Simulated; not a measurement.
# VZr, r2SCAN: a self-consistent calculation at fixed positions

Program: an electronic-structure code (development build), plane waves with its own PAW datasets. The cell is a known structure type with other elements put in, then strained and with its atoms displaced. It was generated, and needn't be a real material.

## Input

Lengths are in Å, energies in eV and positions fractional. Keys for the starting density, mixing and convergence are left out.

```yaml
crystal:
  lattice:
    - [3.259403, 0.049995, 0.003499]
    - [0.049995, 3.295684, -0.012248]
    - [0.003499, -0.012248, 3.359229]
  atoms:
    - { symbol: V, position: [0.040331, 0.097052, 0.026917] }
    - { symbol: Zr, position: [0.520104, 0.495211, 0.466815] }
kpoints:
  mp_grid: { grid: [6, 6, 5], shift: [0.0, 0.5, 0.5] }
magnetization:
  spin_polarized: false
scf:
  occupations: { method: fermi_dirac }
  lower_state_search: "off"
hamiltonian:
  pseudopotentials: { kind: paw }
  xc: r2scan
basis:
  ecutwfc: 500
```

## Result

- Free energy: -7111.1450 eV per cell, -3555.5725 eV per atom (its zero depends on the PAW datasets)
- Energy extrapolated to zero smearing: -7111.0811 eV per cell
- Valence electrons: 25
- k-points at the start of the run: 90
- Spin: not polarised

Electrons near each atom are the smooth valence density's integral over a sphere (radii in Å: V 1.40, Zr 1.40). The spheres may overlap, only waves up to 11 Å⁻¹ are summed, and the values aren't ionic charges.

| Atom | Electrons |
|---|---|
| V 1 | 12.27 |
| Zr 2 | 10.30 |

Long-wave Fourier components of the smooth valence density, as its integral over the cell times exp(-iG·r), in electrons:

| h k l | d, Å | Re | Im |
|---|---|---|---|
| 0 0 1 | 3.359 | 2.31 | -2.93 |
| 0 1 0 | 3.295 | 0.69 | -5.34 |
| 1 0 0 | 3.258 | 2.09 | -1.40 |
| 0 1 -1 | 2.361 | 10.3 | -3.64 |
| 1 1 0 | 2.353 | 8.57 | -5.54 |
| 0 1 1 | 2.343 | 8.83 | -3.74 |
| 1 0 1 | 2.341 | 10.3 | -2.42 |
| 1 0 -1 | 2.336 | 10.6 | -1.91 |
| 1 -1 0 | 2.282 | 10.1 | 1.67 |
| 1 1 -1 | 1.930 | 1.37 | -2.57 |
| 1 1 1 | 1.924 | -0.14 | -4.90 |
| 1 -1 1 | 1.894 | 2.39 | 0.84 |
| 1 -1 -1 | 1.882 | 1.93 | 3.57 |
| 0 0 2 | 1.680 | 6.19 | -0.65 |

This state isn't known to be the ground state.
